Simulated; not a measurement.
# RuSi2Pd2, a composed functional: a self-consistent calculation at fixed positions

Program: an electronic-structure code (development build), plane waves with its own PAW datasets. The cell is a known structure type with other elements put in, then strained and with its atoms displaced. It was generated, and needn't be a real material.

## Input

Lengths are in Å, energies in eV and positions fractional. Keys for the starting density, mixing and convergence are left out.

```yaml
crystal:
  lattice:
    - [-0.051148, 3.83951, 0.01731]
    - [3.860335, -0.051148, 0.003617]
    - [1.900306, 1.873665, -4.561601]
  atoms:
    - { symbol: Ru, position: [0.912022, 0.987489, 0.973751] }
    - { symbol: Si, position: [0.474948, 0.331448, 0.243682] }
    - { symbol: Si, position: [0.663704, 0.662426, 0.713195] }
    - { symbol: Pd, position: [0.762727, 0.261279, 0.479336] }
    - { symbol: Pd, position: [0.278236, 0.71949, 0.502516] }
kpoints:
  mp_grid: { grid: [3, 3, 3], shift: [0, 0, 0] }
magnetization:
  spin_polarized: false
scf:
  occupations: { method: gaussian, width: 0.0243 }
hamiltonian:
  pseudopotentials: { kind: paw }
  xc: { preset: r2scan0, exx: 0.205 }
basis:
  ecutwfc: 500
```

## Result

The hybrid ran on the mesh above. Its free energy and density were then corrected to a 5×5×4 mesh, by adding the change that an r2SCAN run showed between the two meshes.

- Free energy: -21134.7533 eV per cell, -4226.9507 eV per atom (its zero depends on the PAW datasets)
- Valence electrons: 60
- k-points at the start of the run: 14
- Spin: not polarised

Electrons near each atom are the smooth valence density's integral over a sphere (radii in Å: Ru 1.40, Si 1.40, Pd 1.40). The spheres may overlap, only waves up to 11 Å⁻¹ are summed, and the values aren't ionic charges.

| Atom | Electrons |
|---|---|
| Ru 1 | 15.13 |
| Si 2 | 5.14 |
| Si 3 | 4.73 |
| Pd 4 | 18.38 |
| Pd 5 | 18.24 |

Long-wave Fourier components of the smooth valence density, as its integral over the cell times exp(-iG·r), in electrons:

| h k l | d, Å | Re | Im |
|---|---|---|---|
| 0 0 1 | 4.572 | -17.2 | 0.37 |
| 0 1 0 | 3.558 | 6.08 | 0.65 |
| 0 1 1 | 3.553 | 9.76 | 2.48 |
| 1 0 0 | 3.551 | 5.72 | 7.21 |
| 1 0 1 | 3.528 | 10.1 | 7.55 |
| 1 -1 0 | 2.758 | -11.9 | 7.45 |
| 1 1 1 | 2.686 | -13.9 | 6.00 |
| 1 0 -1 | 2.397 | 7.04 | 2.68 |
| 0 1 -1 | 2.394 | 12.2 | -0.71 |
| 0 1 2 | 2.390 | 7.82 | 3.22 |
| 1 0 2 | 2.377 | 1.75 | 5.72 |
| 1 -1 -1 | 2.367 | 25.1 | -2.36 |
| 1 -1 1 | 2.357 | 23.2 | 2.29 |
| 1 1 0 | 2.324 | 23.8 | 3.12 |

This state isn't known to be the ground state.
